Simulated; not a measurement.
# S4Mn2K2, r2SCAN: a self-consistent calculation at fixed positions

Program: an electronic-structure code (development build), plane waves with its own PAW datasets. The cell is a known structure type with other elements put in, at an estimated volume. It was generated, and needn't be a real material.

## Input

Lengths are in Å, energies in eV and positions fractional. Keys for the starting density, mixing and convergence are left out.

```yaml
crystal:
  lattice:
    - [3.58861073, 5.74177757, 0.0]
    - [3.58861073, -5.74177757, 0.0]
    - [2.10378138, 0.0, -5.07897926]
  atoms:
    - { symbol: S, position: [0.306, 0.084, 0.9] }
    - { symbol: S, position: [0.916, 0.694, 0.6] }
    - { symbol: S, position: [0.694, 0.916, 0.1] }
    - { symbol: S, position: [0.084, 0.306, 0.4] }
    - { symbol: Mn, position: [0.992, 0.008, 0.75] }
    - { symbol: Mn, position: [0.008, 0.992, 0.25] }
    - { symbol: K, position: [0.355, 0.645, 0.75] }
    - { symbol: K, position: [0.645, 0.355, 0.25] }
kpoints:
  mp_grid: { grid: [3, 3, 4], shift: [0.0, 0.0, 0.5] }
magnetization:
  spin_polarized: true
scf:
  occupations: { method: fermi_dirac }
hamiltonian:
  pseudopotentials: { kind: paw }
  xc: r2scan
basis:
  ecutwfc: 500
```

## Result

- Free energy: -14524.9036 eV per cell, -1815.6130 eV per atom (its zero depends on the PAW datasets)
- Energy extrapolated to zero smearing: -14524.7966 eV per cell
- Valence electrons: 72
- k-points at the start of the run: 18 (the crystal's symmetry wasn't imposed)
- Spin: collinear
- Total spin moment of the cell: about 0.0 μB

Electrons near each atom are the smooth valence density's integral over a sphere (radii in Å: S 1.32, Mn 1.40, K 1.40). The spheres may overlap, only waves up to 11 Å⁻¹ are summed, and the values aren't ionic charges. The spin moments are the program's own, from other spheres that don't overlap.

| Atom | Electrons | Spin moment, μB |
|---|---|---|
| S 1 | 5.37 | -0.01 |
| S 2 | 5.37 | -0.01 |
| S 3 | 5.37 | 0.01 |
| S 4 | 5.37 | 0.01 |
| Mn 5 | 14.65 | -3.20 |
| Mn 6 | 14.65 | 3.20 |
| K 7 | 7.80 | 0.00 |
| K 8 | 7.80 | 0.00 |

Long-wave Fourier components of the smooth valence density, as its integral over the cell times exp(-iG·r), in electrons:

| h k l | d, Å | Re | Im |
|---|---|---|---|
| 0 1 0 | 5.742 | 22.6 | 0.00 |
| 1 0 0 | 5.742 | 22.6 | 0.00 |
| 1 -1 0 | 5.742 | 26.2 | 0.00 |
| 0 1 1 | 4.644 | -3.00 | 0.00 |
| 1 0 1 | 4.644 | 3.00 | 0.00 |
| 1 -1 1 | 3.804 | -5.48 | 0.00 |
| 1 -1 -1 | 3.804 | 5.48 | 0.00 |
| 1 1 0 | 3.315 | 23.4 | 0.00 |
| 1 -2 0 | 3.315 | 29.4 | 0.00 |
| 2 -1 0 | 3.315 | 29.4 | 0.00 |
| 0 1 -1 | 3.300 | 15.1 | 0.00 |
| 1 0 -1 | 3.300 | -15.1 | 0.00 |
| 1 -2 -1 | 3.057 | 4.37 | 0.00 |
| 2 -1 1 | 3.057 | -4.37 | 0.00 |

This state isn't known to be the ground state.
